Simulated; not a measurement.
# Er2H4, PBE: a self-consistent calculation at fixed positions

Program: an electronic-structure code (development build), plane waves with its own PAW datasets. The cell is disordered. It was generated, and needn't be a real material.

## Input

Lengths are in Å, energies in eV and positions fractional. Keys for the starting density, mixing and convergence are left out.

```yaml
crystal:
  lattice:
    - [3.603357, -1.489971, -0.475146]
    - [2.876674, 2.871729, -0.64453]
    - [-0.022764, -0.121864, 4.841449]
  atoms:
    - { symbol: Er, position: [0.673926, 0.94776, 0.226583] }
    - { symbol: Er, position: [0.141148, 0.470478, 0.702923] }
    - { symbol: H, position: [0.33974, 0.918093, 0.808123] }
    - { symbol: H, position: [0.25354, 0.817047, 0.404655] }
    - { symbol: H, position: [0.689998, 0.031932, 0.762913] }
    - { symbol: H, position: [0.061145, 0.195012, 0.153968] }
kpoints:
  mp_grid: { grid: [5, 5, 4], shift: [0.5, 0.5, 0.0] }
magnetization:
  spin_polarized: false
scf:
  occupations: { method: fermi_dirac }
  lower_state_search: "off"
hamiltonian:
  pseudopotentials: { kind: paw }
  xc: pbe
basis:
  ecutwfc: 420
```

## Result

- Free energy: -24236.6051 eV per cell, -4039.4342 eV per atom (its zero depends on the PAW datasets)
- Energy extrapolated to zero smearing: -24236.1003 eV per cell
- Valence electrons: 48
- k-points at the start of the run: 51
- Spin: not polarised

Electrons near each atom are the smooth valence density's integral over a sphere (radii in Å: Er 1.40, H 0.66). The spheres may overlap, only waves up to 11 Å⁻¹ are summed, and the values aren't ionic charges.

| Atom | Electrons |
|---|---|
| Er 1 | 20.09 |
| Er 2 | 20.07 |
| H 3 | 0.64 |
| H 4 | 0.64 |
| H 5 | 0.65 |
| H 6 | 0.62 |

Long-wave Fourier components of the smooth valence density, as its integral over the cell times exp(-iG·r), in electrons:

| h k l | d, Å | Re | Im |
|---|---|---|---|
| 0 0 1 | 4.760 | -2.47 | -0.12 |
| 0 1 0 | 3.740 | 1.62 | 2.51 |
| 1 0 0 | 3.603 | 2.80 | 0.70 |
| 1 1 0 | 3.304 | -22.4 | 19.5 |
| 0 1 -1 | 3.172 | -0.46 | 28.0 |
| 1 1 -1 | 2.967 | 0.94 | -0.97 |
| 1 0 -1 | 2.945 | -26.0 | -8.66 |
| 1 0 1 | 2.806 | 18.5 | 18.9 |
| 0 1 1 | 2.754 | 12.5 | -24.3 |
| 1 1 1 | 2.517 | 1.13 | -2.12 |
| 0 0 2 | 2.380 | -23.1 | -9.86 |
| 1 -1 0 | 2.206 | -8.13 | 21.9 |
| 0 1 -2 | 2.154 | -0.60 | -4.96 |
| 1 1 -2 | 2.113 | 8.62 | -20.6 |

This state isn't known to be the ground state.
